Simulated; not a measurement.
# Te4Ag6K2, PBE: a self-consistent calculation at fixed positions

Program: an electronic-structure code (development build), plane waves with its own PAW datasets. The cell is a known structure type with other elements put in, then strained and with its atoms displaced. It was generated, and needn't be a real material.

## Input

Lengths are in Å, energies in eV and positions fractional. Keys for the starting density, mixing and convergence are left out.

```yaml
crystal:
  lattice:
    - [0.051071, 4.632224, 0.109615]
    - [8.616354, -2.218271, 0.258278]
    - [3.081755, -0.166842, -8.111902]
  atoms:
    - { symbol: Te, position: [0.518572, 0.037971, 0.77219] }
    - { symbol: Te, position: [0.459226, 0.978073, 0.213672] }
    - { symbol: Ag, position: [0.50424, 0.141075, 0.386643] }
    - { symbol: Ag, position: [0.386981, 0.839858, 0.585148] }
    - { symbol: Te, position: [0.767263, 0.605183, 0.677086] }
    - { symbol: Te, position: [0.123879, 0.41767, 0.308111] }
    - { symbol: K, position: [0.173073, 0.24442, 0.960555] }
    - { symbol: K, position: [0.947349, 0.728529, 0.054734] }
    - { symbol: Ag, position: [0.879332, 0.866825, 0.446173] }
    - { symbol: Ag, position: [0.093167, 0.154487, 0.56083] }
    - { symbol: Ag, position: [0.684143, 0.409146, 0.562108] }
    - { symbol: Ag, position: [0.320686, 0.631071, 0.454368] }
kpoints:
  mp_grid: { grid: [4, 3, 3], shift: [0.5, 0.0, 0.5] }
magnetization:
  spin_polarized: false
scf:
  occupations: { method: fermi_dirac }
  lower_state_search: "off"
hamiltonian:
  pseudopotentials: { kind: paw }
  xc: pbe
basis:
  ecutwfc: 420
```

## Result

- Free energy: -76539.2863 eV per cell, -6378.2739 eV per atom (its zero depends on the PAW datasets)
- Energy extrapolated to zero smearing: -76539.2853 eV per cell
- Valence electrons: 196
- k-points at the start of the run: 18
- Spin: not polarised

Electrons near each atom are the smooth valence density's integral over a sphere (radii in Å: Te 1.40, Ag 1.40, K 1.40). The spheres may overlap, only waves up to 11 Å⁻¹ are summed, and the values aren't ionic charges.

| Atom | Electrons |
|---|---|
| Te 1 | 14.14 |
| Te 2 | 14.29 |
| Ag 3 | 18.32 |
| Ag 4 | 18.36 |
| Te 5 | 14.50 |
| Te 6 | 14.21 |
| K 7 | 7.83 |
| K 8 | 7.83 |
| Ag 9 | 18.27 |
| Ag 10 | 18.16 |
| Ag 11 | 18.34 |
| Ag 12 | 18.28 |

Long-wave Fourier components of the smooth valence density, as its integral over the cell times exp(-iG·r), in electrons:

| h k l | d, Å | Re | Im |
|---|---|---|---|
| 0 0 1 | 8.211 | -87.0 | -1.17 |
| 0 1 0 | 8.185 | 19.4 | 3.44 |
| 0 1 1 | 7.040 | -1.91 | -9.54 |
| 0 1 -1 | 5.042 | 5.75 | -3.25 |
| 1 0 0 | 4.497 | -20.8 | -9.34 |
| 1 -1 0 | 4.410 | -17.3 | -8.71 |
| 0 1 2 | 4.261 | 6.59 | 13.7 |
| 0 2 1 | 4.250 | 10.5 | -3.93 |
| 1 -1 -1 | 4.118 | -13.3 | -11.6 |
| 0 0 2 | 4.106 | 27.7 | -6.21 |
| 0 2 0 | 4.093 | 7.11 | -7.14 |
| 1 0 1 | 4.017 | -5.87 | -3.57 |
| 1 0 -1 | 3.876 | 28.6 | 3.98 |
| 1 -1 1 | 3.688 | 14.3 | 6.59 |

This state isn't known to be the ground state.
